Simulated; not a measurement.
# Al4Ni4Hg4I4, r2SCAN: a self-consistent calculation at fixed positions

Program: an electronic-structure code (development build), plane waves with its own PAW datasets. The cell is a known structure type with other elements put in, then strained and with its atoms displaced. It was generated, and needn't be a real material.

## Input

Lengths are in Å, energies in eV and positions fractional. Keys for the starting density, mixing and convergence are left out.

```yaml
crystal:
  lattice:
    - [6.981368, -0.045418, 0.059205]
    - [-0.052766, 8.229135, -0.06309]
    - [0.057643, -0.052872, 6.793966]
  atoms:
    - { symbol: Al, position: [0.110293, 0.154218, 0.2982] }
    - { symbol: Al, position: [0.919309, 0.827187, 0.815975] }
    - { symbol: Al, position: [0.37264, 0.662917, 0.790021] }
    - { symbol: Al, position: [0.591359, 0.33294, 0.299316] }
    - { symbol: Ni, position: [0.427831, 0.142281, 0.398895] }
    - { symbol: Ni, position: [0.594509, 0.863606, 0.902388] }
    - { symbol: Ni, position: [0.09147, 0.616654, 0.878076] }
    - { symbol: Ni, position: [0.925603, 0.367185, 0.365147] }
    - { symbol: Hg, position: [0.017521, 0.066786, 0.994701] }
    - { symbol: Hg, position: [0.921493, 0.96168, 0.480906] }
    - { symbol: Hg, position: [0.535665, 0.533078, 0.540941] }
    - { symbol: Hg, position: [0.517813, 0.441345, 0.024959] }
    - { symbol: I, position: [0.443301, 0.10711, 0.763226] }
    - { symbol: I, position: [0.577897, 0.87054, 0.247367] }
    - { symbol: I, position: [0.101806, 0.615239, 0.261399] }
    - { symbol: I, position: [0.924871, 0.330587, 0.743102] }
kpoints:
  mp_grid: { grid: [3, 3, 3], shift: [0.0, 0.0, 0.5] }
magnetization:
  spin_polarized: false
scf:
  occupations: { method: gaussian, width: 0.0225 }
  lower_state_search: "off"
hamiltonian:
  pseudopotentials: { kind: paw }
  xc: r2scan
basis:
  ecutwfc: 500
```

## Result

- Free energy: -110959.6122 eV per cell, -6934.9758 eV per atom (its zero depends on the PAW datasets)
- Energy extrapolated to zero smearing: -110959.6120 eV per cell
- Valence electrons: 232
- k-points at the start of the run: 14
- Spin: not polarised

Electrons near each atom are the smooth valence density's integral over a sphere (radii in Å: Al 1.40, Ni 1.38, Hg 1.40, I 1.40). The spheres may overlap, only waves up to 11 Å⁻¹ are summed, and the values aren't ionic charges.

| Atom | Electrons |
|---|---|
| Al 1 | 2.58 |
| Al 2 | 2.40 |
| Al 3 | 2.60 |
| Al 4 | 3.07 |
| Ni 5 | 17.80 |
| Ni 6 | 17.82 |
| Ni 7 | 17.76 |
| Ni 8 | 17.68 |
| Hg 9 | 18.81 |
| Hg 10 | 18.71 |
| Hg 11 | 18.79 |
| Hg 12 | 18.78 |
| I 13 | 15.16 |
| I 14 | 15.18 |
| I 15 | 15.13 |
| I 16 | 15.13 |

Long-wave Fourier components of the smooth valence density, as its integral over the cell times exp(-iG·r), in electrons:

| h k l | d, Å | Re | Im |
|---|---|---|---|
| 0 1 0 | 8.228 | 0.87 | -9.25 |
| 1 0 0 | 6.980 | -3.30 | 12.0 |
| 0 0 1 | 6.793 | 1.57 | -1.17 |
| 1 -1 0 | 5.356 | -6.38 | 12.4 |
| 1 1 0 | 5.290 | -7.07 | 2.86 |
| 0 1 -1 | 5.278 | -1.45 | 15.7 |
| 0 1 1 | 5.199 | 3.00 | 18.6 |
| 1 0 1 | 4.910 | -0.41 | -11.6 |
| 1 0 -1 | 4.828 | 0.45 | -6.83 |
| 1 -1 1 | 4.254 | -0.25 | 12.8 |
| 1 1 1 | 4.179 | 5.00 | 7.26 |
| 1 1 -1 | 4.168 | -2.99 | 1.92 |
| 1 -1 -1 | 4.160 | -1.83 | 12.5 |
| 0 2 0 | 4.114 | 38.1 | -1.70 |

This state isn't known to be the ground state.
